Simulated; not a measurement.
# Ir3Ta3Pd4Mn4, r2SCAN: a self-consistent calculation at fixed positions

Program: an electronic-structure code (development build), plane waves with its own PAW datasets. The cell is a stack of two films. It was generated, and needn't be a real material.

## Input

Lengths are in Å, energies in eV and positions fractional. Keys for the starting density, mixing and convergence are left out.

```yaml
crystal:
  lattice:
    - [2.868321, -0.052417, 0.078073]
    - [0.052417, -2.89765, 0.001312]
    - [0.58643, -0.009858, 22.378756]
  atoms:
    - { symbol: Ir, position: [0.10638, 0.580256, 0.131763] }
    - { symbol: Ir, position: [0.111578, 0.583938, 0.307505] }
    - { symbol: Ir, position: [0.100835, 0.576672, 0.480483] }
    - { symbol: Ta, position: [0.60228, 0.057681, 0.043786] }
    - { symbol: Ta, position: [0.610739, 0.084962, 0.219356] }
    - { symbol: Ta, position: [0.601862, 0.075411, 0.392179] }
    - { symbol: Pd, position: [0.69473, 0.278955, 0.566344] }
    - { symbol: Pd, position: [0.69167, 0.269079, 0.677153] }
    - { symbol: Pd, position: [0.709544, 0.261687, 0.787873] }
    - { symbol: Pd, position: [0.681446, 0.271935, 0.900064] }
    - { symbol: Mn, position: [0.211568, 0.771899, 0.622138] }
    - { symbol: Mn, position: [0.193068, 0.77526, 0.732432] }
    - { symbol: Mn, position: [0.181501, 0.783535, 0.845145] }
    - { symbol: Mn, position: [0.204397, 0.769158, 0.95531] }
kpoints:
  mp_grid: { grid: [6, 6, 1], shift: [0.0, 0.5, 0.5] }
magnetization:
  spin_polarized: false
scf:
  occupations: { method: fermi_dirac }
  lower_state_search: "off"
hamiltonian:
  pseudopotentials: { kind: paw }
  xc: r2scan
basis:
  ecutwfc: 500
```

## Result

- Free energy: -109230.1766 eV per cell, -7802.1555 eV per atom (its zero depends on the PAW datasets)
- Energy extrapolated to zero smearing: -109229.8838 eV per cell
- Valence electrons: 222
- k-points at the start of the run: 18
- Spin: not polarised

Electrons near each atom are the smooth valence density's integral over a sphere (radii in Å: Ir 1.40, Ta 1.40, Pd 1.40, Mn 1.40). The spheres may overlap, only waves up to 11 Å⁻¹ are summed, and the values aren't ionic charges.

| Atom | Electrons |
|---|---|
| Ir 1 | 16.16 |
| Ir 2 | 16.20 |
| Ir 3 | 16.13 |
| Ta 4 | 11.31 |
| Ta 5 | 11.29 |
| Ta 6 | 11.32 |
| Pd 7 | 18.02 |
| Pd 8 | 18.40 |
| Pd 9 | 18.36 |
| Pd 10 | 18.29 |
| Mn 11 | 15.66 |
| Mn 12 | 15.79 |
| Mn 13 | 15.73 |
| Mn 14 | 15.28 |

Long-wave Fourier components of the smooth valence density, as its integral over the cell times exp(-iG·r), in electrons:

| h k l | d, Å | Re | Im |
|---|---|---|---|
| 0 0 1 | 22.355 | -1.69 | 38.3 |
| 0 0 2 | 11.177 | -11.7 | 0.86 |
| 0 0 3 | 7.452 | -1.74 | 9.62 |
| 0 0 4 | 5.589 | -11.3 | 0.96 |
| 0 0 5 | 4.471 | -10.1 | 5.55 |
| 0 0 6 | 3.726 | -2.72 | 10.6 |
| 0 0 7 | 3.193 | 0.34 | -6.18 |
| 0 1 0 | 2.896 | -7.83 | 1.32 |
| 0 1 -1 | 2.872 | 3.35 | 1.28 |
| 0 1 1 | 2.872 | 17.1 | 12.5 |
| 1 0 0 | 2.864 | 5.54 | -2.71 |
| 1 0 1 | 2.860 | -10.2 | -9.93 |
| 1 0 -1 | 2.822 | 3.92 | 0.55 |
| 1 0 2 | 2.811 | 1.50 | -0.44 |

This state isn't known to be the ground state.
